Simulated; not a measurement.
# Tl2Pt2P2S6, PBE with spin-orbit coupling: a self-consistent calculation at fixed positions

Program: an electronic-structure code (development build), plane waves with its own PAW datasets. The cell is a known structure type with other elements put in, then strained and with its atoms displaced. It was generated, and needn't be a real material.

## Input

Lengths are in Å, energies in eV and positions fractional. Keys for the starting density, mixing and convergence are left out.

```yaml
crystal:
  lattice:
    - [5.832368, 3.135544, 0.047471]
    - [5.94249, -3.323601, 0.144169]
    - [-1.920624, -3.102761, -6.853788]
  atoms:
    - { symbol: Tl, position: [0.047288, 0.264789, 0.779673] }
    - { symbol: Tl, position: [0.979503, 0.689849, 0.253078] }
    - { symbol: Pt, position: [0.230989, 0.750423, 0.994123] }
    - { symbol: Pt, position: [0.793464, 0.203033, 0.98475] }
    - { symbol: P, position: [0.399068, 0.037372, 0.352086] }
    - { symbol: P, position: [0.634138, 0.955671, 0.676946] }
    - { symbol: S, position: [0.413463, 0.217901, 0.206174] }
    - { symbol: S, position: [0.568868, 0.761261, 0.780173] }
    - { symbol: S, position: [0.965013, 0.830811, 0.673576] }
    - { symbol: S, position: [0.533758, 0.672329, 0.321838] }
    - { symbol: S, position: [0.003258, 0.190033, 0.340275] }
    - { symbol: S, position: [0.445302, 0.359562, 0.66097] }
kpoints:
  mp_grid: { grid: [4, 3, 3], shift: [0.5, 0.0, 0.0] }
magnetization:
  noncollinear: true
  spin_orbit: true
scf:
  occupations: { method: fermi_dirac }
hamiltonian:
  pseudopotentials: { kind: paw_fr }
  xc: pbe
basis:
  ecutwfc: 420
```

## Result

- Free energy: -54998.1700 eV per cell, -4583.1808 eV per atom (its zero depends on the PAW datasets)
- Energy extrapolated to zero smearing: -54998.0656 eV per cell
- Valence electrons: 108
- k-points at the start of the run: 18
- Spin: spinor wavefunctions, with every site's spin moment under 0.01 μB

Electrons near each atom are the smooth valence density's integral over a sphere (radii in Å: Tl 1.40, Pt 1.40, P 1.39, S 1.32). The spheres may overlap, only waves up to 11 Å⁻¹ are summed, and the values aren't ionic charges.

| Atom | Electrons |
|---|---|
| Tl 1 | 11.19 |
| Tl 2 | 11.16 |
| Pt 3 | 16.96 |
| Pt 4 | 16.81 |
| P 5 | 5.67 |
| P 6 | 5.75 |
| S 7 | 5.75 |
| S 8 | 5.54 |
| S 9 | 5.79 |
| S 10 | 5.37 |
| S 11 | 5.28 |
| S 12 | 5.29 |

Long-wave Fourier components of the smooth valence density, as its integral over the cell times exp(-iG·r), in electrons:

| h k l | d, Å | Re | Im |
|---|---|---|---|
| 0 0 1 | 6.867 | 22.3 | 2.38 |
| 1 1 0 | 5.633 | 15.5 | 1.41 |
| 0 1 0 | 5.577 | 6.80 | 0.46 |
| 1 0 -1 | 5.367 | 11.7 | -1.58 |
| 1 1 -1 | 5.149 | 20.7 | -3.61 |
| 0 1 1 | 4.943 | 11.2 | 1.86 |
| 1 0 0 | 4.942 | 12.8 | -1.68 |
| 0 1 -1 | 3.899 | -6.86 | -3.44 |
| 1 1 1 | 3.842 | 31.6 | 3.49 |
| 1 0 -2 | 3.755 | -3.63 | -4.70 |
| 0 0 2 | 3.433 | -5.22 | 6.15 |
| 1 1 -2 | 3.403 | 17.1 | -0.33 |
| 1 2 0 | 3.402 | -9.63 | -1.16 |
| 1 0 1 | 3.341 | 4.24 | -0.79 |

This state isn't known to be the ground state.
